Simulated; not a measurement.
# Lu2Si2F8, PBE: a self-consistent calculation at fixed positions

Program: an electronic-structure code (development build), plane waves with its own PAW datasets. The cell is a slab in vacuum. It was generated, and needn't be a real material.

## Input

Lengths are in Å, energies in eV and positions fractional. Keys for the starting density, mixing and convergence are left out.

```yaml
crystal:
  lattice:
    - [3.800305, 0.0, 0.0]
    - [-0.005595, -5.101359, 0.0]
    - [0.0, 0.0, 18.426471]
  atoms:
    - { symbol: Lu, position: [0.694146, 0.029322, 0.328201] }
    - { symbol: Lu, position: [0.698563, 0.469132, 0.080494] }
    - { symbol: Si, position: [0.253271, 0.479937, 0.267972] }
    - { symbol: Si, position: [0.217717, 0.930321, 0.134485] }
    - { symbol: F, position: [0.213741, 0.767436, 0.332308] }
    - { symbol: F, position: [0.266116, 0.223147, 0.07081] }
    - { symbol: F, position: [0.226997, 0.6153, 0.172764] }
    - { symbol: F, position: [0.240281, 0.134535, 0.229324] }
    - { symbol: F, position: [0.207786, 0.299892, 0.357947] }
    - { symbol: F, position: [0.226136, 0.727894, 0.041737] }
    - { symbol: F, position: [0.746624, 0.461584, 0.264987] }
    - { symbol: F, position: [0.726226, 0.946759, 0.135762] }
kpoints:
  mp_grid: { grid: [5, 4, 1], shift: [0.0, 0.5, 0.0] }
magnetization:
  spin_polarized: false
scf:
  occupations: { method: fermi_dirac }
  lower_state_search: "off"
hamiltonian:
  pseudopotentials: { kind: paw }
  xc: pbe
basis:
  ecutwfc: 420
```

## Result

- Free energy: -37202.6214 eV per cell, -3100.2184 eV per atom (its zero depends on the PAW datasets)
- Energy extrapolated to zero smearing: -37202.5267 eV per cell
- Valence electrons: 114
- k-points at the start of the run: 10
- Spin: not polarised

Electrons near each atom are the smooth valence density's integral over a sphere (radii in Å: Lu 1.40, Si 1.40, F 0.96). The spheres may overlap, only waves up to 11 Å⁻¹ are summed, and the values aren't ionic charges.

| Atom | Electrons |
|---|---|
| Lu 1 | 22.75 |
| Lu 2 | 22.85 |
| Si 3 | 4.65 |
| Si 4 | 4.68 |
| F 5 | 6.76 |
| F 6 | 6.79 |
| F 7 | 6.84 |
| F 8 | 6.77 |
| F 9 | 6.74 |
| F 10 | 6.71 |
| F 11 | 6.79 |
| F 12 | 6.78 |

Long-wave Fourier components of the smooth valence density, as its integral over the cell times exp(-iG·r), in electrons:

| h k l | d, Å | Re | Im |
|---|---|---|---|
| 0 0 1 | 18.427 | 25.3 | -81.7 |
| 0 0 2 | 9.213 | -17.0 | -12.0 |
| 0 0 3 | 6.142 | 27.8 | -23.2 |
| 0 1 0 | 5.101 | -1.94 | -6.96 |
| 0 1 1 | 4.916 | -28.5 | -2.26 |
| 0 1 -1 | 4.916 | -16.2 | 8.20 |
| 0 0 4 | 4.607 | -20.8 | -49.2 |
| 0 1 2 | 4.463 | -12.3 | 28.5 |
| 0 1 -2 | 4.463 | -20.3 | -22.4 |
| 0 1 3 | 3.924 | 10.4 | 8.38 |
| 0 1 -3 | 3.924 | 12.2 | -18.3 |
| 1 0 0 | 3.800 | -9.11 | 9.52 |
| 1 0 1 | 3.722 | 4.04 | 7.66 |
| 1 0 -1 | 3.722 | -10.9 | -4.15 |

This state isn't known to be the ground state.
